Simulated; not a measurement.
# O6Cu2Ni2, LDA +U: a self-consistent calculation at fixed positions

Program: an electronic-structure code (development build), plane waves with its own PAW datasets. The cell is a known structure type with other elements put in, at an estimated volume. It was generated, and needn't be a real material.

## Input

Lengths are in Å, energies in eV and positions fractional. Keys for the starting density, mixing and convergence are left out.

```yaml
crystal:
  lattice:
    - [2.30855, -4.423361, 0.0]
    - [3.083485, 4.423361, 0.0]
    - [0.0, -2.814091, 4.120246]
  atoms:
    - { symbol: O, position: [0.53, 0.67, 0.215] }
    - { symbol: O, position: [0.215, 0.67, 0.925] }
    - { symbol: O, position: [0.925, 0.67, 0.53] }
    - { symbol: O, position: [0.47, 0.33, 0.785] }
    - { symbol: O, position: [0.785, 0.33, 0.075] }
    - { symbol: O, position: [0.075, 0.33, 0.47] }
    - { symbol: Cu, position: [0.142, 0.426, 0.142], spin: 1.0 }
    - { symbol: Cu, position: [0.858, 0.574, 0.858], spin: -1.0 }
    - { symbol: Ni, position: [0.352, 0.056, 0.352], spin: 2.0 }
    - { symbol: Ni, position: [0.648, 0.944, 0.648], spin: -2.0 }
kpoints:
  mp_grid: { grid: [5, 4, 5], shift: [0.0, 0.5, 0.0] }
magnetization:
  spin_polarized: true
scf:
  occupations: { method: fermi_dirac }
hamiltonian:
  pseudopotentials: { kind: paw }
  xc: lda
  hubbard:
    projectors: all-electron-ortho-atomic
    sites:
      - { species: Cu, l: d, u_eff: 4.36 }
      - { species: Ni, l: d, u_eff: 5.48 }
    double_counting: amf
basis:
  ecutwfc: 420
```

## Result

- Free energy: -27977.8149 eV per cell, -2797.7815 eV per atom (its zero depends on the PAW datasets)
- Energy extrapolated to zero smearing: -27977.7294 eV per cell
- Valence electrons: 110
- k-points at the start of the run: 50
- Spin: collinear
- Total spin moment of the cell: about 0.0 μB

Electrons near each atom are the smooth valence density's integral over a sphere (radii in Å: O 0.95, Cu 1.40, Ni 1.38). The spheres may overlap, only waves up to 11 Å⁻¹ are summed, and the values aren't ionic charges. The spin moments are the program's own, from other spheres that don't overlap.

| Atom | Electrons | Spin moment, μB |
|---|---|---|
| O 1 | 5.64 | 0.03 |
| O 2 | 5.64 | 0.01 |
| O 3 | 5.64 | -0.06 |
| O 4 | 5.64 | 0.03 |
| O 5 | 5.64 | 0.01 |
| O 6 | 5.64 | -0.06 |
| Cu 7 | 20.96 | 0.00 |
| Cu 8 | 20.96 | 0.00 |
| Ni 9 | 17.06 | 0.00 |
| Ni 10 | 17.06 | 0.00 |

Long-wave Fourier components of the smooth valence density, as its integral over the cell times exp(-iG·r), in electrons:

| h k l | d, Å | Re | Im |
|---|---|---|---|
| 0 1 0 | 4.558 | -15.7 | 0.00 |
| 1 0 0 | 4.120 | 3.35 | 0.00 |
| 0 0 1 | 4.120 | 3.36 | 0.00 |
| 1 -1 1 | 4.120 | 3.35 | 0.00 |
| 1 -1 0 | 3.653 | -18.2 | 0.00 |
| 0 1 -1 | 3.653 | -18.2 | 0.00 |
| 1 0 1 | 3.653 | -18.2 | 0.00 |
| 0 1 1 | 2.681 | -43.9 | 0.00 |
| 1 1 0 | 2.681 | -43.9 | 0.00 |
| 1 -2 1 | 2.681 | -43.9 | 0.00 |
| 1 0 -1 | 2.495 | 39.4 | 0.00 |
| 1 -1 2 | 2.495 | 39.4 | 0.00 |
| 2 -1 1 | 2.495 | 39.4 | 0.00 |
| 1 -2 0 | 2.311 | -3.34 | 0.00 |

This state isn't known to be the ground state.
